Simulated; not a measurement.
# Tl2Cd2Cl2S4, PBE: a self-consistent calculation at fixed positions

Program: an electronic-structure code (development build), plane waves with its own PAW datasets. The cell is a known structure type with other elements put in, at an estimated volume. It was generated, and needn't be a real material.

## Input

Lengths are in Å, energies in eV and positions fractional. Keys for the starting density, mixing and convergence are left out.

```yaml
crystal:
  lattice:
    - [0.0, 3.99062, 0.0]
    - [6.453923, -1.99531, 0.0]
    - [0.178016, 0.0, -9.531266]
  atoms:
    - { symbol: Tl, position: [0.28313, 0.56626, 0.30409] }
    - { symbol: Tl, position: [0.71687, 0.43374, 0.69591] }
    - { symbol: Cd, position: [0.0, 0.0, 0.5] }
    - { symbol: Cd, position: [0.0, 0.0, 0.0] }
    - { symbol: Cl, position: [0.63792, 0.27584, 0.0724] }
    - { symbol: Cl, position: [0.36208, 0.72416, 0.9276] }
    - { symbol: S, position: [0.9196, 0.8392, 0.2559] }
    - { symbol: S, position: [0.0804, 0.1608, 0.7441] }
    - { symbol: S, position: [0.3567, 0.7134, 0.5534] }
    - { symbol: S, position: [0.6433, 0.2866, 0.4466] }
kpoints:
  mp_grid: { grid: [5, 3, 2], shift: [0.0, 0.0, 0.5] }
magnetization:
  spin_polarized: false
scf:
  occupations: { method: fermi_dirac }
  lower_state_search: "off"
hamiltonian:
  pseudopotentials: { kind: paw }
  xc: pbe
basis:
  ecutwfc: 420
```

## Result

- Free energy: -45167.5465 eV per cell, -4516.7547 eV per atom (its zero depends on the PAW datasets)
- Energy extrapolated to zero smearing: -45167.5068 eV per cell
- Valence electrons: 104
- k-points at the start of the run: 15
- Spin: not polarised

Electrons near each atom are the smooth valence density's integral over a sphere (radii in Å: Tl 1.40, Cd 1.40, Cl 1.28, S 1.32). The spheres may overlap, only waves up to 11 Å⁻¹ are summed, and the values aren't ionic charges.

| Atom | Electrons |
|---|---|
| Tl 1 | 11.14 |
| Tl 2 | 11.14 |
| Cd 3 | 18.68 |
| Cd 4 | 18.54 |
| Cl 5 | 6.15 |
| Cl 6 | 6.15 |
| S 7 | 5.23 |
| S 8 | 5.23 |
| S 9 | 5.21 |
| S 10 | 5.21 |

Long-wave Fourier components of the smooth valence density, as its integral over the cell times exp(-iG·r), in electrons:

| h k l | d, Å | Re | Im |
|---|---|---|---|
| 0 0 1 | 9.531 | -7.05 | 0.00 |
| 0 1 0 | 6.453 | 17.0 | 0.00 |
| 0 1 1 | 5.390 | 14.2 | 0.00 |
| 0 1 -1 | 5.298 | -1.33 | 0.00 |
| 0 0 2 | 4.766 | 23.1 | 0.00 |
| 0 1 2 | 3.868 | 29.1 | 0.00 |
| 1 0 0 | 3.812 | 22.9 | 0.00 |
| 1 -1 0 | 3.812 | 22.9 | 0.00 |
| 0 1 -2 | 3.800 | 44.0 | 0.00 |
| 1 0 1 | 3.547 | -7.12 | 0.00 |
| 1 -1 -1 | 3.547 | -7.12 | 0.00 |
| 1 0 -1 | 3.533 | 6.62 | 0.00 |
| 1 -1 1 | 3.533 | 6.62 | 0.00 |
| 0 2 0 | 3.226 | 22.8 | 0.00 |

This state isn't known to be the ground state.
